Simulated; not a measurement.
# Mn2P2Rb2, HSE06: a self-consistent calculation at fixed positions

Program: an electronic-structure code (development build), plane waves with its own PAW datasets. The cell matches entry 1521903 of the Crystallography Open Database, at 0.996 times its volume per atom.

## Input

Lengths are in Å, energies in eV and positions fractional. Keys for the starting density, mixing and convergence are left out.

```yaml
crystal:
  lattice:
    - [4.26029069, 0.0, 0.0]
    - [0.0, 4.26029069, 0.0]
    - [0.0, 0.0, 7.9443536]
  atoms:
    - { symbol: Mn, position: [0.0, 0.0, 0.0], spin: 4.5 }
    - { symbol: Mn, position: [0.5, 0.5, 0.0], spin: -4.5 }
    - { symbol: P, position: [0.0, 0.5, 0.1764] }
    - { symbol: P, position: [0.5, 0.0, 0.8236] }
    - { symbol: Rb, position: [0.0, 0.5, 0.6414] }
    - { symbol: Rb, position: [0.5, 0.0, 0.3586] }
kpoints:
  mp_grid: { grid: [4, 4, 3], shift: [0, 0, 0] }
magnetization:
  spin_polarized: true
scf:
  occupations: { method: fermi_dirac }
hamiltonian:
  pseudopotentials: { kind: paw }
  xc: hse06
basis:
  ecutwfc: 420
```

## Result

- Free energy: -15851.6616 eV per cell, -2641.9436 eV per atom (its zero depends on the PAW datasets)
- Energy extrapolated to zero smearing: -15851.6616 eV per cell
- Valence electrons: 58
- k-points at the start of the run: 12
- Spin: collinear
- Total spin moment of the cell: about 0.0 μB

Electrons near each atom are the smooth valence density's integral over a sphere (radii in Å: Mn 1.40, P 1.39, Rb 1.40). The spheres may overlap, only waves up to 11 Å⁻¹ are summed, and the values aren't ionic charges. The spin moments are the program's own, from other spheres that don't overlap.

| Atom | Electrons | Spin moment, μB |
|---|---|---|
| Mn 1 | 14.11 | 4.22 |
| Mn 2 | 14.11 | -4.22 |
| P 3 | 4.62 | 0.00 |
| P 4 | 4.62 | 0.00 |
| Rb 5 | 7.50 | 0.00 |
| Rb 6 | 7.50 | 0.00 |

Long-wave Fourier components of the smooth valence density, as its integral over the cell times exp(-iG·r), in electrons:

| h k l | d, Å | Re | Im |
|---|---|---|---|
| 0 0 1 | 7.944 | 22.3 | 0.00 |
| 0 0 2 | 3.972 | 17.7 | 0.00 |
| 0 1 1 | 3.755 | 0.00 | -3.20 |
| 0 1 -1 | 3.755 | 0.00 | 3.20 |
| 1 0 1 | 3.755 | 0.00 | 3.20 |
| 1 0 -1 | 3.755 | 0.00 | -3.20 |
| 1 1 0 | 3.013 | 8.51 | 0.00 |
| 1 -1 0 | 3.013 | 8.51 | 0.00 |
| 0 1 2 | 2.905 | 0.00 | 10.5 |
| 0 1 -2 | 2.905 | 0.00 | -10.5 |
| 1 0 2 | 2.905 | 0.00 | -10.5 |
| 1 0 -2 | 2.905 | 0.00 | 10.5 |
| 1 1 1 | 2.817 | 23.4 | 0.00 |
| 1 1 -1 | 2.817 | 23.4 | 0.00 |

This state isn't known to be the ground state.
